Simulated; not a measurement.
# ErS, HSE06: a self-consistent calculation at fixed positions

Program: an electronic-structure code (development build), plane waves with its own PAW datasets. The cell matches entry 1527342 of the Crystallography Open Database, at 0.976 times its volume per atom.

## Input

Lengths are in Å, energies in eV and positions fractional. Keys for the starting density, mixing and convergence are left out.

```yaml
crystal:
  lattice:
    - [0.0, 2.698946, 2.698946]
    - [2.698946, 0.0, 2.698946]
    - [2.698946, 2.698946, 0.0]
  atoms:
    - { symbol: Er, position: [0.0, 0.0, 0.0] }
    - { symbol: S, position: [0.5, 0.5, 0.5] }
kpoints:
  mp_grid: { grid: [4, 4, 4], shift: [0, 0, 0] }
magnetization:
  spin_polarized: false
scf:
  occupations: { method: gaussian, width: 0.059 }
hamiltonian:
  pseudopotentials: { kind: paw }
  xc: hse06
basis:
  ecutwfc: 420
```

## Result

The hybrid ran on the mesh above. Its free energy and density were then corrected to a 6×6×6 mesh, by adding the change that a PBE run showed between the two meshes.

- Free energy: -12990.9832 eV per cell, -6495.4916 eV per atom (its zero depends on the PAW datasets)
- Valence electrons: 28
- Spin: not polarised

Electrons near each atom are the smooth valence density's integral over a sphere (radii in Å: Er 1.40, S 1.32). The spheres may overlap, only waves up to 11 Å⁻¹ are summed, and the values aren't ionic charges.

| Atom | Electrons |
|---|---|
| Er 1 | 20.22 |
| S 2 | 5.61 |

Long-wave Fourier components of the smooth valence density, as its integral over the cell times exp(-iG·r), in electrons:

| h k l | d, Å | Re | Im |
|---|---|---|---|
| 0 0 1 | 3.116 | 12.1 | 0.00 |
| 0 1 0 | 3.116 | 12.1 | 0.00 |
| 1 0 0 | 3.116 | 12.1 | 0.00 |
| 1 1 1 | 3.116 | 12.1 | 0.00 |
| 0 1 1 | 2.699 | 15.9 | 0.00 |
| 1 0 1 | 2.699 | 15.9 | 0.00 |
| 1 1 0 | 2.699 | 15.9 | 0.00 |
| 0 1 -1 | 1.908 | 10.4 | 0.00 |
| 1 0 -1 | 1.908 | 10.4 | 0.00 |
| 1 1 2 | 1.908 | 10.4 | 0.00 |
| 1 2 1 | 1.908 | 10.4 | 0.00 |
| 1 -1 0 | 1.908 | 10.4 | 0.00 |
| 2 1 1 | 1.908 | 10.4 | 0.00 |
| 0 1 2 | 1.627 | 7.67 | 0.00 |

A later search on this cell and these settings reached a lower state, so the state above isn't the ground state.
